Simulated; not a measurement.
# Tl10Mg10Rb5, LDA: a self-consistent calculation at fixed positions

Program: an electronic-structure code (development build), plane waves with its own PAW datasets. The cell is a slab in vacuum. It was generated, and needn't be a real material.

## Input

Lengths are in Å, energies in eV and positions fractional. Keys for the starting density, mixing and convergence are left out.

```yaml
crystal:
  lattice:
    - [9.713992, 0.0, 0.0]
    - [-1.311848, -4.843103, 0.0]
    - [0.0, 0.0, 34.50454932]
  atoms:
    - { symbol: Tl, position: [0.098891, 0.652486, 0.30863132] }
    - { symbol: Tl, position: [0.866039, 0.969871, 0.42274138] }
    - { symbol: Tl, position: [0.680973, 0.348211, 0.53132345] }
    - { symbol: Tl, position: [0.446609, 0.718915, 0.64511779] }
    - { symbol: Tl, position: [0.228917, 0.071777, 0.75365567] }
    - { symbol: Tl, position: [0.590239, 0.918002, 0.29136124] }
    - { symbol: Tl, position: [0.396257, 0.24695, 0.40173081] }
    - { symbol: Tl, position: [0.182856, 0.628292, 0.51707004] }
    - { symbol: Tl, position: [0.954621, 0.97541, 0.62839642] }
    - { symbol: Tl, position: [0.729584, 0.32196, 0.73687967] }
    - { symbol: Mg, position: [0.600906, 0.407993, 0.24634433] }
    - { symbol: Mg, position: [0.364219, 0.756515, 0.35772856] }
    - { symbol: Mg, position: [0.17365, 0.091925, 0.46299752] }
    - { symbol: Mg, position: [0.949793, 0.496852, 0.57481637] }
    - { symbol: Mg, position: [0.729175, 0.865265, 0.69003027] }
    - { symbol: Mg, position: [0.32803, 0.780878, 0.24820976] }
    - { symbol: Mg, position: [0.104464, 0.140716, 0.36744051] }
    - { symbol: Mg, position: [0.889769, 0.456194, 0.47502399] }
    - { symbol: Mg, position: [0.671969, 0.848699, 0.58153416] }
    - { symbol: Mg, position: [0.462708, 0.233614, 0.68854885] }
    - { symbol: Rb, position: [0.974218, 0.083555, 0.25377391] }
    - { symbol: Rb, position: [0.737991, 0.474791, 0.35623268] }
    - { symbol: Rb, position: [0.53355, 0.79516, 0.4612301] }
    - { symbol: Rb, position: [0.317815, 0.167689, 0.57908388] }
    - { symbol: Rb, position: [0.107777, 0.558871, 0.69069466] }
kpoints:
  mp_grid: { grid: [2, 4, 1], shift: [0.5, 0.5, 0.0] }
magnetization:
  spin_polarized: false
scf:
  occupations: { method: fermi_dirac }
  lower_state_search: "off"
hamiltonian:
  pseudopotentials: { kind: paw }
  xc: lda
efield:
  axis: 3
  dipole_correction: true
  amplitude: 0.089
basis:
  ecutwfc: 420
```

## Result

- Free energy: -146329.2714 eV per cell, -5853.1709 eV per atom (its zero depends on the PAW datasets)
- Energy extrapolated to zero smearing: -146328.9605 eV per cell
- Valence electrons: 275
- k-points at the start of the run: 4
- Spin: not polarised

Electrons near each atom are the smooth valence density's integral over a sphere (radii in Å: Tl 1.40, Mg 1.40, Rb 1.40). The spheres may overlap, only waves up to 11 Å⁻¹ are summed, and the values aren't ionic charges.

| Atom | Electrons |
|---|---|
| Tl 1 | 11.32 |
| Tl 2 | 11.32 |
| Tl 3 | 11.34 |
| Tl 4 | 11.34 |
| Tl 5 | 11.18 |
| Tl 6 | 11.35 |
| Tl 7 | 11.36 |
| Tl 8 | 11.31 |
| Tl 9 | 11.30 |
| Tl 10 | 11.25 |
| Mg 11 | 8.77 |
| Mg 12 | 8.82 |
| Mg 13 | 8.77 |
| Mg 14 | 8.81 |
| Mg 15 | 8.83 |
| Mg 16 | 8.77 |
| Mg 17 | 8.79 |
| Mg 18 | 8.83 |
| Mg 19 | 8.78 |
| Mg 20 | 8.84 |
| Rb 21 | 7.45 |
| Rb 22 | 7.46 |
| Rb 23 | 7.47 |
| Rb 24 | 7.46 |
| Rb 25 | 7.46 |

Long-wave Fourier components of the smooth valence density, as its integral over the cell times exp(-iG·r), in electrons:

| h k l | d, Å | Re | Im |
|---|---|---|---|
| 0 0 1 | 34.505 | -156 | -5.39 |
| 0 0 2 | 17.252 | -26.4 | -0.71 |
| 0 0 3 | 11.502 | 46.7 | 3.54 |
| 1 0 0 | 9.376 | -4.59 | -0.32 |
| 1 0 1 | 9.048 | -15.7 | -0.74 |
| 1 0 -1 | 9.048 | 4.56 | -3.99 |
| 0 0 4 | 8.626 | 24.1 | 5.42 |
| 1 0 2 | 8.238 | 34.0 | 8.73 |
| 1 0 -2 | 8.238 | 2.58 | 0.03 |
| 1 0 3 | 7.267 | -21.8 | -6.77 |
| 1 0 -3 | 7.267 | -3.00 | 0.80 |
| 0 0 5 | 6.901 | -20.6 | -6.89 |
| 1 0 4 | 6.348 | -3.15 | -2.59 |
| 1 0 -4 | 6.348 | 1.58 | 12.4 |

This state isn't known to be the ground state.
